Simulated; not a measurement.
# Fe4Si2O8, RPBE: a self-consistent calculation at fixed positions

Program: an electronic-structure code (development build), plane waves with its own PAW datasets. The cell matches entry 9005823 of the Crystallography Open Database, at 1.031 times its volume per atom.

## Input

Lengths are in Å, energies in eV and positions fractional. Keys for the starting density, mixing and convergence are left out.

```yaml
crystal:
  lattice:
    - [0.0, 4.16767963, 4.16767963]
    - [4.16767963, 0.0, 4.16767963]
    - [4.16767963, 4.16767963, 0.0]
  atoms:
    - { symbol: Fe, position: [0.625, 0.625, 0.625] }
    - { symbol: Fe, position: [0.125, 0.625, 0.625] }
    - { symbol: Fe, position: [0.625, 0.625, 0.125] }
    - { symbol: Fe, position: [0.625, 0.125, 0.625] }
    - { symbol: Si, position: [0.0, 0.0, 0.0] }
    - { symbol: Si, position: [0.25, 0.25, 0.25] }
    - { symbol: O, position: [0.3658, 0.3658, 0.3658] }
    - { symbol: O, position: [0.3474, 0.8842, 0.8842] }
    - { symbol: O, position: [0.3658, 0.3658, 0.9026] }
    - { symbol: O, position: [0.8842, 0.3474, 0.8842] }
    - { symbol: O, position: [0.9026, 0.3658, 0.3658] }
    - { symbol: O, position: [0.8842, 0.8842, 0.8842] }
    - { symbol: O, position: [0.3658, 0.9026, 0.3658] }
    - { symbol: O, position: [0.8842, 0.8842, 0.3474] }
kpoints:
  mp_grid: { grid: [4, 4, 4], shift: [0.0, 0.0, 0.0] }
magnetization:
  spin_polarized: false
scf:
  occupations: { method: gaussian, width: 0.0712 }
  lower_state_search: "off"
hamiltonian:
  pseudopotentials: { kind: paw }
  xc: rpbe
basis:
  ecutwfc: 420
```

## Result

- Free energy: -23769.5845 eV per cell, -1697.8275 eV per atom (its zero depends on the PAW datasets)
- Energy extrapolated to zero smearing: -23769.5757 eV per cell
- Valence electrons: 120
- k-points at the start of the run: 8
- Spin: not polarised

Electrons near each atom are the smooth valence density's integral over a sphere (radii in Å: Fe 1.40, Si 1.40, O 0.95). The spheres may overlap, only waves up to 11 Å⁻¹ are summed, and the values aren't ionic charges.

| Atom | Electrons |
|---|---|
| Fe 1 | 15.48 |
| Fe 2 | 15.48 |
| Fe 3 | 15.48 |
| Fe 4 | 15.48 |
| Si 5 | 6.43 |
| Si 6 | 6.43 |
| O 7 | 5.77 |
| O 8 | 5.77 |
| O 9 | 5.77 |
| O 10 | 5.77 |
| O 11 | 5.77 |
| O 12 | 5.77 |
| O 13 | 5.77 |
| O 14 | 5.77 |

Long-wave Fourier components of the smooth valence density, as its integral over the cell times exp(-iG·r), in electrons:

| h k l | d, Å | Re | Im |
|---|---|---|---|
| 0 0 1 | 4.812 | -14.6 | 14.6 |
| 0 1 0 | 4.812 | -14.6 | 14.6 |
| 1 0 0 | 4.812 | -14.6 | 14.6 |
| 1 1 1 | 4.812 | -14.6 | -14.6 |
| 1 2 1 | 2.947 | 2.19 | 0.00 |
| 2 1 1 | 2.947 | 2.19 | 0.00 |
| 0 1 -1 | 2.947 | 2.19 | 0.00 |
| 1 0 -1 | 2.947 | 2.19 | 0.00 |
| 1 1 2 | 2.947 | 2.19 | 0.00 |
| 1 -1 0 | 2.947 | 2.19 | 0.00 |
| 0 1 2 | 2.513 | 15.6 | 15.6 |
| 0 2 1 | 2.513 | 15.6 | 15.6 |
| 1 0 2 | 2.513 | 15.6 | 15.6 |
| 1 1 -1 | 2.513 | 15.6 | -15.6 |

This state isn't known to be the ground state.
